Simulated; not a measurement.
# N8, r2SCAN: a self-consistent calculation at fixed positions

Program: an electronic-structure code (development build), plane waves with its own PAW datasets. The cell is strained, with displaced atoms. It was generated, and needn't be a real material.

## Input

Lengths are in Å, energies in eV and positions fractional. Keys for the starting density, mixing and convergence are left out.

```yaml
crystal:
  lattice:
    - [5.55916617, 0.00584092, -0.02212062]
    - [0.00584092, 5.5266089, 0.02322096]
    - [-0.02212062, 0.02322096, 5.51908145]
  atoms:
    - { symbol: "N", position: [0.05585329, 0.04742033, 0.04917244] }
    - { symbol: "N", position: [0.44532612, 0.94272744, 0.54941855] }
    - { symbol: "N", position: [0.55174544, 0.43617371, 0.944349] }
    - { symbol: "N", position: [0.95125071, 0.55256239, 0.45077947] }
    - { symbol: "N", position: [0.94319004, 0.94169045, 0.94580216] }
    - { symbol: "N", position: [0.55280829, 0.05183809, 0.44955791] }
    - { symbol: "N", position: [0.44622711, 0.55709657, 0.04869405] }
    - { symbol: "N", position: [0.05256087, 0.45255478, 0.55381656] }
kpoints:
  mp_grid: { grid: [3, 3, 3], shift: [0.5, 0.0, 0.5] }
magnetization:
  spin_polarized: false
scf:
  occupations: { method: fermi_dirac }
  lower_state_search: "off"
hamiltonian:
  pseudopotentials: { kind: paw }
  xc: r2scan
total_charge: -1
basis:
  ecutwfc: 500
```

## Result

- Free energy: -3072.9829 eV per cell, -384.1229 eV per atom (its zero depends on the PAW datasets)
- Energy extrapolated to zero smearing: -3072.9037 eV per cell
- Valence electrons: 41
- k-points at the start of the run: 14
- Spin: not polarised

Electrons near each atom are the smooth valence density's integral over a sphere (radii in Å: N 1.02). The spheres may overlap, only waves up to 11 Å⁻¹ are summed, and the values aren't ionic charges.

| Atom | Electrons |
|---|---|
| N 1 | 5.87 |
| N 2 | 5.93 |
| N 3 | 5.74 |
| N 4 | 6.12 |
| N 5 | 5.87 |
| N 6 | 5.93 |
| N 7 | 5.74 |
| N 8 | 6.12 |

Long-wave Fourier components of the smooth valence density, as its integral over the cell times exp(-iG·r), in electrons:

| h k l | d, Å | Re | Im |
|---|---|---|---|
| 1 0 0 | 5.559 | -0.11 | -0.18 |
| 0 1 0 | 5.527 | 0.07 | 0.39 |
| 0 0 1 | 5.519 | 0.09 | 0.41 |
| 1 0 -1 | 3.932 | 0.02 | -0.01 |
| 1 1 0 | 3.924 | -0.01 | 0.52 |
| 0 1 1 | 3.922 | 0.24 | -0.34 |
| 1 -1 0 | 3.915 | -0.37 | -0.27 |
| 1 0 1 | 3.901 | -0.19 | 0.12 |
| 0 1 -1 | 3.889 | 0.07 | 0.06 |
| 1 -1 -1 | 3.211 | 23.1 | -0.40 |
| 1 1 1 | 3.198 | 22.8 | 0.39 |
| 1 1 -1 | 3.197 | 23.2 | 0.16 |
| 1 -1 1 | 3.176 | 23.1 | -0.14 |
| 2 0 0 | 2.780 | 19.0 | 0.03 |

This state isn't known to be the ground state.
